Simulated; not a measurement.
# Pd2ScGaNd4As4, PBE: a self-consistent calculation at fixed positions

Program: an electronic-structure code (development build), plane waves with its own PAW datasets. The cell is a stack of two films. It was generated, and needn't be a real material.

## Input

Lengths are in Å, energies in eV and positions fractional. Keys for the starting density, mixing and convergence are left out.

```yaml
crystal:
  lattice:
    - [4.489137, -0.036698, -0.022843]
    - [-2.212787, -3.803434, -0.022004]
    - [-0.091605, 0.154778, 17.880499]
  atoms:
    - { symbol: Pd, position: [0.405058, 0.402408, 0.195096] }
    - { symbol: Pd, position: [0.807462, 0.090369, 0.092096] }
    - { symbol: Sc, position: [0.453031, 0.38927, 0.032459] }
    - { symbol: Ga, position: [0.065995, 0.710536, 0.13578] }
    - { symbol: Nd, position: [0.610279, 0.935538, 0.295715] }
    - { symbol: Nd, position: [0.334811, 0.283831, 0.473125] }
    - { symbol: Nd, position: [0.924863, 0.551731, 0.662403] }
    - { symbol: Nd, position: [0.670363, 0.907042, 0.83607] }
    - { symbol: As, position: [0.976427, 0.592199, 0.395825] }
    - { symbol: As, position: [0.636304, 0.895877, 0.580454] }
    - { symbol: As, position: [0.296479, 0.172912, 0.749382] }
    - { symbol: As, position: [0.007979, 0.565275, 0.942393] }
kpoints:
  mp_grid: { grid: [5, 5, 1], shift: [0.0, 0.0, 0.0] }
magnetization:
  spin_polarized: false
scf:
  occupations: { method: fermi_dirac }
  lower_state_search: "off"
hamiltonian:
  pseudopotentials: { kind: paw }
  xc: pbe
basis:
  ecutwfc: 420
```

## Result

- Free energy: -68618.7618 eV per cell, -5718.2301 eV per atom (its zero depends on the PAW datasets)
- Energy extrapolated to zero smearing: -68617.4606 eV per cell
- Valence electrons: 176
- k-points at the start of the run: 13
- Spin: not polarised

Electrons near each atom are the smooth valence density's integral over a sphere (radii in Å: Pd 1.40, Sc 1.40, Ga 1.40, Nd 1.40, As 1.40). The spheres may overlap, only waves up to 11 Å⁻¹ are summed, and the values aren't ionic charges.

| Atom | Electrons |
|---|---|
| Pd 1 | 17.24 |
| Pd 2 | 17.35 |
| Sc 3 | 9.46 |
| Ga 4 | 12.01 |
| Nd 5 | 11.47 |
| Nd 6 | 11.48 |
| Nd 7 | 11.53 |
| Nd 8 | 11.46 |
| As 9 | 14.16 |
| As 10 | 14.12 |
| As 11 | 14.19 |
| As 12 | 13.97 |

Long-wave Fourier components of the smooth valence density, as its integral over the cell times exp(-iG·r), in electrons:

| h k l | d, Å | Re | Im |
|---|---|---|---|
| 0 0 1 | 17.878 | 11.5 | -12.1 |
| 0 0 2 | 8.939 | -1.29 | -20.8 |
| 0 0 3 | 5.959 | -9.04 | -16.6 |
| 0 0 4 | 4.469 | -13.8 | 5.14 |
| 1 0 0 | 3.898 | 0.41 | 7.13 |
| 1 -1 0 | 3.843 | -1.46 | 1.05 |
| 1 0 -1 | 3.823 | 9.08 | -1.23 |
| 0 1 0 | 3.821 | -8.64 | 0.04 |
| 1 0 1 | 3.795 | 6.51 | 3.49 |
| 1 -1 1 | 3.757 | 3.27 | 2.41 |
| 1 -1 -1 | 3.757 | -5.51 | 3.71 |
| 0 1 -1 | 3.750 | -4.10 | -17.1 |
| 0 1 1 | 3.724 | -4.62 | 5.65 |
| 1 0 -2 | 3.596 | 8.97 | 2.46 |

This state isn't known to be the ground state.
